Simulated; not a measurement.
# Lu2Eu2Cu2Se2, r2SCAN: a self-consistent calculation at fixed positions

Program: an electronic-structure code (development build), plane waves with its own PAW datasets. The cell is a known structure type with other elements put in, at an estimated volume. It was generated, and needn't be a real material.

## Input

Lengths are in Å, energies in eV and positions fractional. Keys for the starting density, mixing and convergence are left out.

```yaml
crystal:
  lattice:
    - [4.222301, 0.0, 0.0]
    - [0.0, 4.222301, 0.0]
    - [0.0, 0.0, 9.174165]
  atoms:
    - { symbol: Lu, position: [0.25, 0.75, 0.5] }
    - { symbol: Lu, position: [0.75, 0.25, 0.5] }
    - { symbol: Eu, position: [0.25, 0.25, 0.1635] }
    - { symbol: Eu, position: [0.75, 0.75, 0.8365] }
    - { symbol: Cu, position: [0.25, 0.75, 0.0] }
    - { symbol: Cu, position: [0.75, 0.25, 0.0] }
    - { symbol: Se, position: [0.25, 0.25, 0.6698] }
    - { symbol: Se, position: [0.75, 0.75, 0.3302] }
kpoints:
  mp_grid: { grid: [4, 4, 2], shift: [0.5, 0.5, 0.5] }
magnetization:
  spin_polarized: false
scf:
  occupations: { method: fermi_dirac, width: 0.0296 }
  lower_state_search: standard
hamiltonian:
  pseudopotentials: { kind: paw }
  xc: r2scan
basis:
  ecutwfc: 500
```

## Result

- Free energy: -71253.8524 eV per cell, -8906.7315 eV per atom (its zero depends on the PAW datasets)
- Energy extrapolated to zero smearing: -71253.8330 eV per cell
- Valence electrons: 154
- k-points at the start of the run: 16 (the crystal's symmetry wasn't imposed)
- Spin: not polarised

Electrons near each atom are the smooth valence density's integral over a sphere (radii in Å: Lu 1.40, Eu 1.40, Cu 1.40, Se 1.40). The spheres may overlap, only waves up to 11 Å⁻¹ are summed, and the values aren't ionic charges.

| Atom | Electrons |
|---|---|
| Lu 1 | 23.37 |
| Lu 2 | 23.37 |
| Eu 3 | 14.97 |
| Eu 4 | 14.97 |
| Cu 5 | 18.77 |
| Cu 6 | 18.77 |
| Se 7 | 15.42 |
| Se 8 | 15.42 |

Long-wave Fourier components of the smooth valence density, as its integral over the cell times exp(-iG·r), in electrons:

| h k l | d, Å | Re | Im |
|---|---|---|---|
| 0 0 1 | 9.174 | -9.17 | 0.00 |
| 0 0 2 | 4.587 | 49.4 | 0.00 |
| 0 1 1 | 3.836 | 1.94 | 0.01 |
| 0 1 -1 | 3.836 | -1.94 | -0.01 |
| 1 0 1 | 3.836 | 1.93 | 0.00 |
| 1 0 -1 | 3.836 | -1.93 | 0.00 |
| 0 1 2 | 3.107 | -36.3 | 0.00 |
| 0 1 -2 | 3.107 | 36.3 | 0.00 |
| 1 0 2 | 3.107 | -36.3 | 0.00 |
| 1 0 -2 | 3.107 | 36.3 | 0.00 |
| 0 0 3 | 3.058 | -2.84 | 0.00 |
| 1 1 0 | 2.986 | 22.3 | 0.01 |
| 1 -1 0 | 2.986 | -22.3 | 0.01 |
| 1 1 1 | 2.839 | -4.06 | 0.00 |

This state isn't known to be the ground state.
